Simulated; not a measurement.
# Zn8Mg4, a composed functional: a self-consistent calculation at fixed positions

Program: an electronic-structure code (development build), plane waves with its own PAW datasets. The cell is a known structure type with other elements put in, at an estimated volume. It was generated, and needn't be a real material.

## Input

Lengths are in Å, energies in eV and positions fractional. Keys for the starting density, mixing and convergence are left out.

```yaml
crystal:
  lattice:
    - [5.984228, 0.0, 0.0]
    - [0.0, 4.369805, 0.0]
    - [0.0, 0.0, 8.143426]
  atoms:
    - { symbol: Zn, position: [0.1693, 0.25, 0.0672] }
    - { symbol: Zn, position: [0.3307, 0.75, 0.5672] }
    - { symbol: Zn, position: [0.6693, 0.25, 0.4328] }
    - { symbol: Zn, position: [0.8307, 0.75, 0.9328] }
    - { symbol: Zn, position: [0.0318, 0.25, 0.6991] }
    - { symbol: Zn, position: [0.4682, 0.75, 0.1991] }
    - { symbol: Zn, position: [0.5318, 0.25, 0.8009] }
    - { symbol: Zn, position: [0.9682, 0.75, 0.3009] }
    - { symbol: Mg, position: [0.2271, 0.25, 0.3888] }
    - { symbol: Mg, position: [0.2729, 0.75, 0.8888] }
    - { symbol: Mg, position: [0.7271, 0.25, 0.1112] }
    - { symbol: Mg, position: [0.7729, 0.75, 0.6112] }
kpoints:
  mp_grid: { grid: [3, 4, 3], shift: [0.5, 0.5, 0.0] }
magnetization:
  spin_polarized: false
scf:
  occupations: { method: fermi_dirac }
  lower_state_search: "off"
hamiltonian:
  pseudopotentials: { kind: paw }
  xc: { exchange: rpbe, correlation: pbe }
basis:
  ecutwfc: 420
```

## Result

- Free energy: -34301.1077 eV per cell, -2858.4256 eV per atom (its zero depends on the PAW datasets)
- Energy extrapolated to zero smearing: -34301.0539 eV per cell
- Valence electrons: 136
- k-points at the start of the run: 8
- Spin: not polarised

Electrons near each atom are the smooth valence density's integral over a sphere (radii in Å: Zn 1.40, Mg 1.40). The spheres may overlap, only waves up to 11 Å⁻¹ are summed, and the values aren't ionic charges.

| Atom | Electrons |
|---|---|
| Zn 1 | 11.23 |
| Zn 2 | 11.23 |
| Zn 3 | 11.23 |
| Zn 4 | 11.23 |
| Zn 5 | 11.14 |
| Zn 6 | 11.14 |
| Zn 7 | 11.14 |
| Zn 8 | 11.14 |
| Mg 9 | 9.06 |
| Mg 10 | 9.06 |
| Mg 11 | 9.06 |
| Mg 12 | 9.06 |

Long-wave Fourier components of the smooth valence density, as its integral over the cell times exp(-iG·r), in electrons:

| h k l | d, Å | Re | Im |
|---|---|---|---|
| 1 0 1 | 4.822 | 1.83 | 0.00 |
| 1 0 -1 | 4.822 | 1.83 | 0.00 |
| 0 0 2 | 4.072 | 0.17 | 0.00 |
| 0 1 1 | 3.850 | 0.30 | 0.00 |
| 0 1 -1 | 3.850 | -0.30 | 0.00 |
| 1 0 2 | 3.366 | 1.36 | 0.00 |
| 1 0 -2 | 3.366 | -1.36 | 0.00 |
| 1 1 1 | 3.238 | -3.62 | 0.00 |
| 1 1 -1 | 3.238 | -3.62 | 0.00 |
| 1 -1 1 | 3.238 | 3.62 | 0.00 |
| 1 -1 -1 | 3.238 | 3.62 | 0.00 |
| 2 0 0 | 2.992 | -13.8 | 0.00 |
| 2 0 1 | 2.808 | -4.35 | 0.00 |
| 2 0 -1 | 2.808 | 4.35 | 0.00 |

This state isn't known to be the ground state.
